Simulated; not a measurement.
# Pr2Gd2Se6, PBE: a self-consistent calculation at fixed positions

Program: an electronic-structure code (development build), plane waves with its own PAW datasets. The cell is a known structure type with other elements put in, at an estimated volume. It was generated, and needn't be a real material.

## Input

Lengths are in Å, energies in eV and positions fractional. Keys for the starting density, mixing and convergence are left out.

```yaml
crystal:
  lattice:
    - [4.04682162, 0.0, 0.0]
    - [2.02341131, -6.56552675, 0.0]
    - [0.0, 0.0, -9.9675159]
  atoms:
    - { symbol: Pr, position: [0.74823, 0.50354, 0.75], spin: 2.0 }
    - { symbol: Pr, position: [0.25177, 0.49646, 0.25], spin: 2.0 }
    - { symbol: Gd, position: [0.0, 0.0, 0.0], spin: 7.0 }
    - { symbol: Gd, position: [0.0, 0.0, 0.5], spin: 7.0 }
    - { symbol: Se, position: [0.35622, 0.28756, 0.93766], spin: 0.0 }
    - { symbol: Se, position: [0.64378, 0.71244, 0.43766], spin: 0.0 }
    - { symbol: Se, position: [0.64378, 0.71244, 0.06234], spin: 0.0 }
    - { symbol: Se, position: [0.35622, 0.28756, 0.56234], spin: 0.0 }
    - { symbol: Se, position: [0.08646, 0.82708, 0.75], spin: 0.0 }
    - { symbol: Se, position: [0.91354, 0.17292, 0.25], spin: 0.0 }
kpoints:
  mp_grid: { grid: [5, 3, 2], shift: [0.5, 0.0, 0.0] }
magnetization:
  spin_polarized: true
scf:
  occupations: { method: gaussian, width: 0.103 }
hamiltonian:
  pseudopotentials: { kind: paw }
  xc: pbe
basis:
  ecutwfc: 420
```

## Result

- Free energy: -65366.6633 eV per cell, -6536.6663 eV per atom (its zero depends on the PAW datasets)
- Energy extrapolated to zero smearing: -65366.6571 eV per cell
- Valence electrons: 158
- k-points at the start of the run: 16
- Spin: collinear
- Total spin moment of the cell: about 18.0 μB

Electrons near each atom are the smooth valence density's integral over a sphere (radii in Å: Pr 1.40, Gd 1.40, Se 1.40). The spheres may overlap, only waves up to 11 Å⁻¹ are summed, and the values aren't ionic charges. The spin moments are the program's own, from other spheres that don't overlap.

| Atom | Electrons | Spin moment, μB |
|---|---|---|
| Pr 1 | 10.33 | 2.04 |
| Pr 2 | 10.33 | 2.04 |
| Gd 3 | 15.75 | 6.87 |
| Gd 4 | 15.75 | 6.87 |
| Se 5 | 15.10 | -0.04 |
| Se 6 | 15.10 | -0.04 |
| Se 7 | 15.10 | -0.04 |
| Se 8 | 15.10 | -0.04 |
| Se 9 | 15.20 | -0.04 |
| Se 10 | 15.20 | -0.04 |

Long-wave Fourier components of the smooth valence density, as its integral over the cell times exp(-iG·r), in electrons:

| h k l | d, Å | Re | Im |
|---|---|---|---|
| 0 1 0 | 6.566 | 10.1 | 0.00 |
| 0 1 1 | 5.483 | -4.51 | 0.00 |
| 0 1 -1 | 5.483 | 4.51 | 0.00 |
| 0 0 2 | 4.984 | 21.6 | 0.00 |
| 0 1 2 | 3.970 | 20.4 | 0.00 |
| 0 1 -2 | 3.970 | 20.4 | 0.00 |
| 1 0 0 | 3.867 | 15.1 | 0.00 |
| 1 1 0 | 3.867 | 15.1 | 0.00 |
| 1 0 1 | 3.606 | 13.3 | 0.00 |
| 1 0 -1 | 3.606 | -13.3 | 0.00 |
| 1 1 1 | 3.606 | -13.3 | 0.00 |
| 1 1 -1 | 3.606 | 13.3 | 0.00 |
| 0 2 0 | 3.283 | -19.3 | 0.00 |
| 0 2 1 | 3.118 | -25.7 | 0.00 |

This state isn't known to be the ground state. An open f shell has many self-consistent states, and a run often ends in a higher one.
